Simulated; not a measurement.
# Se2U2, r2SCAN +U: a self-consistent calculation at fixed positions

Program: an electronic-structure code (development build), plane waves with its own PAW datasets. The cell matches entry 1538956 of the Crystallography Open Database, at 1.034 times its volume per atom.

## Input

Lengths are in Å, energies in eV and positions fractional. Keys for the starting density, mixing and convergence are left out.

```yaml
crystal:
  lattice:
    - [2.89536592, 5.79073184, 2.89536592]
    - [2.89536592, 0.0, 2.89536592]
    - [-2.89536592, 0.0, 2.89536592]
  atoms:
    - { symbol: Se, position: [0.0, 0.0, 0.0] }
    - { symbol: Se, position: [0.5, 0.0, 0.5] }
    - { symbol: U, position: [0.0, 0.5, 0.5], spin: 2.0 }
    - { symbol: U, position: [0.5, 0.5, 0.0], spin: -2.0 }
kpoints:
  mp_grid: { grid: [3, 5, 5], shift: [0.0, 0.0, 0.5] }
magnetization:
  spin_polarized: true
scf:
  occupations: { method: cold, width: 0.0267 }
hamiltonian:
  pseudopotentials: { kind: paw }
  xc: r2scan
  hubbard:
    projectors: all-electron-ortho-atomic
    sites: [{ species: U, l: f, u_eff: 3.7 }]
basis:
  ecutwfc: 500
```

## Result

- Free energy: -39158.4214 eV per cell, -9789.6053 eV per atom (its zero depends on the PAW datasets)
- Energy extrapolated to zero smearing: -39158.4214 eV per cell
- Valence electrons: 60
- k-points at the start of the run: 38 (the crystal's symmetry wasn't imposed)
- Spin: collinear
- Total spin moment of the cell: about 0.0 μB

Electrons near each atom are the smooth valence density's integral over a sphere (radii in Å: Se 1.40, U 1.40). The spheres may overlap, only waves up to 11 Å⁻¹ are summed, and the values aren't ionic charges. The spin moments are the program's own, from other spheres that don't overlap.

| Atom | Electrons | Spin moment, μB |
|---|---|---|
| Se 1 | 15.39 | -0.01 |
| Se 2 | 15.39 | 0.01 |
| U 3 | 10.99 | 2.72 |
| U 4 | 10.99 | -2.72 |

Long-wave Fourier components of the smooth valence density, as the integral over the cell of the density times exp(-iG·r), in electrons:

| h k l | d, Å | Re | Im |
|---|---|---|---|
| 1 0 -1 | 3.343 | 10.3 | 0.00 |
| 2 1 0 | 3.343 | 10.2 | 0.00 |
| 0 1 0 | 3.343 | 10.3 | 0.00 |
| 1 0 1 | 3.343 | 10.3 | 0.00 |
| 1 1 1 | 2.895 | 32.0 | 0.00 |
| 1 1 -1 | 2.895 | 32.0 | 0.00 |
| 2 0 0 | 2.895 | 31.9 | 0.00 |
| 3 1 -1 | 2.047 | 20.6 | 0.00 |
| 0 0 2 | 2.047 | 20.6 | 0.00 |
| 1 -1 -1 | 2.047 | 20.6 | 0.00 |
| 2 2 0 | 2.047 | 20.6 | 0.00 |
| 3 1 1 | 2.047 | 20.6 | 0.00 |
| 1 -1 1 | 2.047 | 20.6 | 0.00 |
| 0 1 2 | 1.746 | 10.8 | 0.00 |

This state isn't known to be the ground state. An open f shell has many self-consistent states, and a run often ends in a higher one.
